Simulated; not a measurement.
# Cu4As4S4, r2SCAN: a self-consistent calculation at fixed positions

Program: an electronic-structure code (development build), plane waves with its own PAW datasets. The cell matches entry 9014265 of the Crystallography Open Database, at 0.973 times its volume per atom.

## Input

Lengths are in Å, energies in eV and positions fractional. Keys for the starting density, mixing and convergence are left out.

```yaml
crystal:
  lattice:
    - [11.25306041, 0.0, 0.0]
    - [0.0, 3.71997083, 0.0]
    - [0.0, 0.0, 5.40356978]
  atoms:
    - { symbol: Cu, position: [0.1732, 0.25, 0.061] }
    - { symbol: Cu, position: [0.3268, 0.75, 0.561] }
    - { symbol: Cu, position: [0.6732, 0.25, 0.439] }
    - { symbol: Cu, position: [0.8268, 0.75, 0.939] }
    - { symbol: As, position: [0.0146, 0.25, 0.352] }
    - { symbol: As, position: [0.4854, 0.75, 0.852] }
    - { symbol: As, position: [0.5146, 0.25, 0.148] }
    - { symbol: As, position: [0.9854, 0.75, 0.648] }
    - { symbol: S, position: [0.1651, 0.75, 0.817] }
    - { symbol: S, position: [0.3349, 0.25, 0.317] }
    - { symbol: S, position: [0.6651, 0.75, 0.683] }
    - { symbol: S, position: [0.8349, 0.25, 0.183] }
kpoints:
  mp_grid: { grid: [2, 5, 4], shift: [0.5, 0.5, 0.0] }
magnetization:
  spin_polarized: false
scf:
  occupations: { method: fermi_dirac }
  lower_state_search: "off"
hamiltonian:
  pseudopotentials: { kind: paw }
  xc: r2scan
basis:
  ecutwfc: 500
```

## Result

- Free energy: -49609.3373 eV per cell, -4134.1114 eV per atom (its zero depends on the PAW datasets)
- Energy extrapolated to zero smearing: -49609.3344 eV per cell
- Valence electrons: 160
- k-points at the start of the run: 9
- Spin: not polarised

Electrons near each atom are the smooth valence density's integral over a sphere (radii in Å: Cu 1.40, As 1.40, S 1.32). The spheres may overlap, only waves up to 11 Å⁻¹ are summed, and the values aren't ionic charges.

| Atom | Electrons |
|---|---|
| Cu 1 | 18.85 |
| Cu 2 | 18.85 |
| Cu 3 | 18.85 |
| Cu 4 | 18.85 |
| As 5 | 14.24 |
| As 6 | 14.24 |
| As 7 | 14.24 |
| As 8 | 14.24 |
| S 9 | 5.54 |
| S 10 | 5.54 |
| S 11 | 5.54 |
| S 12 | 5.54 |

Long-wave Fourier components of the smooth valence density, as its integral over the cell times exp(-iG·r), in electrons:

| h k l | d, Å | Re | Im |
|---|---|---|---|
| 2 0 0 | 5.627 | 2.48 | 0.00 |
| 1 0 1 | 4.871 | 3.08 | 0.00 |
| 1 0 -1 | 4.871 | 3.08 | 0.00 |
| 2 0 1 | 3.897 | -14.9 | 0.00 |
| 2 0 -1 | 3.897 | 14.9 | 0.00 |
| 2 1 0 | 3.103 | -46.5 | 0.00 |
| 2 -1 0 | 3.103 | 46.5 | 0.00 |
| 3 0 1 | 3.081 | -82.4 | 0.00 |
| 3 0 -1 | 3.081 | -82.4 | 0.00 |
| 0 1 1 | 3.064 | -64.4 | 0.00 |
| 0 1 -1 | 3.064 | 64.4 | 0.00 |
| 1 1 1 | 2.956 | -42.0 | 0.00 |
| 1 1 -1 | 2.956 | -42.0 | 0.00 |
| 1 -1 1 | 2.956 | 42.0 | 0.00 |

This state isn't known to be the ground state.
